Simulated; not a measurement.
# Ba2YCu3O7, a composed functional: a self-consistent calculation at fixed positions

Program: an electronic-structure code (development build), plane waves with its own PAW datasets. The cell matches entry 1001453 of the Crystallography Open Database, at 1.029 times its volume per atom.

## Input

Lengths are in Å, energies in eV and positions fractional. Keys for the starting density, mixing and convergence are left out.

```yaml
crystal:
  lattice:
    - [3.84839863, 0.0, 0.0]
    - [0.0, 3.91734356, 0.0]
    - [0.0, 0.0, 11.74011925]
  atoms:
    - { symbol: Ba, position: [0.5, 0.5, 0.183] }
    - { symbol: Ba, position: [0.5, 0.5, 0.817] }
    - { symbol: "Y", position: [0.5, 0.5, 0.5] }
    - { symbol: Cu, position: [0.0, 0.0, 0.0] }
    - { symbol: Cu, position: [0.0, 0.0, 0.3543] }
    - { symbol: Cu, position: [0.0, 0.0, 0.6457] }
    - { symbol: O, position: [0.0, 0.0, 0.1592] }
    - { symbol: O, position: [0.0, 0.0, 0.8408] }
    - { symbol: O, position: [0.5, 0.0, 0.3764] }
    - { symbol: O, position: [0.5, 0.0, 0.6236] }
    - { symbol: O, position: [0.0, 0.5, 0.3773] }
    - { symbol: O, position: [0.0, 0.5, 0.6227] }
    - { symbol: O, position: [0.0, 0.5, 0.0] }
kpoints:
  mp_grid: { grid: [5, 5, 2], shift: [0.0, 0.0, 0.0] }
magnetization:
  spin_polarized: false
scf:
  occupations: { method: fermi_dirac }
  lower_state_search: "off"
hamiltonian:
  pseudopotentials: { kind: paw }
  xc: { exchange: r2scan, correlation: pbe }
basis:
  ecutwfc: 500
```

## Result

- Free energy: -39667.9698 eV per cell, -3051.3823 eV per atom (its zero depends on the PAW datasets)
- Energy extrapolated to zero smearing: -39667.9276 eV per cell
- Valence electrons: 130
- k-points at the start of the run: 18
- Spin: not polarised

Electrons near each atom are the smooth valence density's integral over a sphere (radii in Å: Ba 1.40, Y 1.40, Cu 1.40, O 0.95). The spheres may overlap, only waves up to 11 Å⁻¹ are summed, and the values aren't ionic charges.

| Atom | Electrons |
|---|---|
| Ba 1 | 7.36 |
| Ba 2 | 7.36 |
| Y 3 | 8.84 |
| Cu 4 | 19.23 |
| Cu 5 | 19.01 |
| Cu 6 | 19.01 |
| O 7 | 5.68 |
| O 8 | 5.68 |
| O 9 | 5.73 |
| O 10 | 5.73 |
| O 11 | 5.72 |
| O 12 | 5.72 |
| O 13 | 5.65 |

Long-wave Fourier components of the smooth valence density, as its integral over the cell times exp(-iG·r), in electrons:

| h k l | d, Å | Re | Im |
|---|---|---|---|
| 0 0 1 | 11.740 | -11.4 | 0.00 |
| 0 0 2 | 5.870 | 8.79 | 0.00 |
| 0 1 0 | 3.917 | 35.9 | 0.00 |
| 0 0 3 | 3.913 | 37.6 | 0.00 |
| 1 0 0 | 3.848 | 46.4 | 0.00 |
| 0 1 1 | 3.716 | -0.47 | 0.00 |
| 0 1 -1 | 3.716 | -0.47 | 0.00 |
| 1 0 1 | 3.657 | 9.67 | 0.00 |
| 1 0 -1 | 3.657 | 9.67 | 0.00 |
| 0 1 2 | 3.258 | -2.13 | 0.00 |
| 0 1 -2 | 3.258 | -2.13 | 0.00 |
| 1 0 2 | 3.218 | 7.61 | 0.00 |
| 1 0 -2 | 3.218 | 7.61 | 0.00 |
| 0 0 4 | 2.935 | -25.5 | 0.00 |

This state isn't known to be the ground state.
